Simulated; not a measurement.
# Pt4K2O6, PBE: a self-consistent calculation at fixed positions

Program: an electronic-structure code (development build), plane waves with its own PAW datasets. The cell is a known structure type with other elements put in, then strained and with its atoms displaced. It was generated, and needn't be a real material.

## Input

Lengths are in Å, energies in eV and positions fractional. Keys for the starting density, mixing and convergence are left out.

```yaml
crystal:
  lattice:
    - [3.147304, 5.330415, -0.075096]
    - [-3.118108, 5.313559, -0.051852]
    - [-3.151796, 1.690026, 6.383574]
  atoms:
    - { symbol: Pt, position: [0.016713, 0.490134, 0.006718] }
    - { symbol: Pt, position: [0.492459, 0.989895, 0.998487] }
    - { symbol: Pt, position: [0.513215, 0.495956, 0.000451] }
    - { symbol: Pt, position: [0.013541, 0.980818, 0.013382] }
    - { symbol: K, position: [0.181788, 0.661179, 0.507612] }
    - { symbol: K, position: [0.824309, 0.34886, 0.501414] }
    - { symbol: O, position: [0.121239, 0.760856, 0.850186] }
    - { symbol: O, position: [0.110946, 0.280985, 0.822816] }
    - { symbol: O, position: [0.633472, 0.257579, 0.850136] }
    - { symbol: O, position: [0.853212, 0.270664, 0.128886] }
    - { symbol: O, position: [0.395424, 0.741177, 0.13014] }
    - { symbol: O, position: [0.87028, 0.735751, 0.127766] }
kpoints:
  mp_grid: { grid: [4, 4, 3], shift: [0.5, 0.0, 0.0] }
magnetization:
  spin_polarized: false
scf:
  occupations: { method: fermi_dirac }
  lower_state_search: "off"
hamiltonian:
  pseudopotentials: { kind: paw }
  xc: pbe
basis:
  ecutwfc: 420
```

## Result

- Free energy: -56564.1765 eV per cell, -4713.6814 eV per atom (its zero depends on the PAW datasets)
- Energy extrapolated to zero smearing: -56564.1480 eV per cell
- Valence electrons: 126
- k-points at the start of the run: 24
- Spin: not polarised

Electrons near each atom are the smooth valence density's integral over a sphere (radii in Å: Pt 1.40, K 1.40, O 0.95). The spheres may overlap, only waves up to 11 Å⁻¹ are summed, and the values aren't ionic charges.

| Atom | Electrons |
|---|---|
| Pt 1 | 17.36 |
| Pt 2 | 17.51 |
| Pt 3 | 17.67 |
| Pt 4 | 17.39 |
| K 5 | 7.83 |
| K 6 | 7.84 |
| O 7 | 5.69 |
| O 8 | 5.62 |
| O 9 | 5.66 |
| O 10 | 5.83 |
| O 11 | 5.87 |
| O 12 | 5.77 |

Long-wave Fourier components of the smooth valence density, as its integral over the cell times exp(-iG·r), in electrons:

| h k l | d, Å | Re | Im |
|---|---|---|---|
| 0 0 1 | 6.392 | 69.2 | 0.54 |
| 1 0 0 | 5.183 | 13.1 | -0.65 |
| 0 1 1 | 5.178 | 14.7 | 2.13 |
| 1 1 0 | 5.159 | 14.1 | -2.58 |
| 1 0 -1 | 4.750 | -8.68 | -0.38 |
| 0 1 0 | 4.707 | -10.1 | 1.61 |
| 1 1 1 | 4.606 | -7.93 | -1.33 |
| 1 1 -1 | 3.604 | 3.73 | -1.17 |
| 0 1 2 | 3.571 | 2.68 | 4.31 |
| 1 0 1 | 3.556 | 3.75 | 0.38 |
| 0 0 2 | 3.196 | 48.6 | -4.73 |
| 1 0 -2 | 3.156 | -3.39 | 2.28 |
| 1 -1 -1 | 3.133 | 1.72 | -0.41 |
| 0 1 -1 | 3.132 | -2.53 | 2.35 |

This state isn't known to be the ground state.
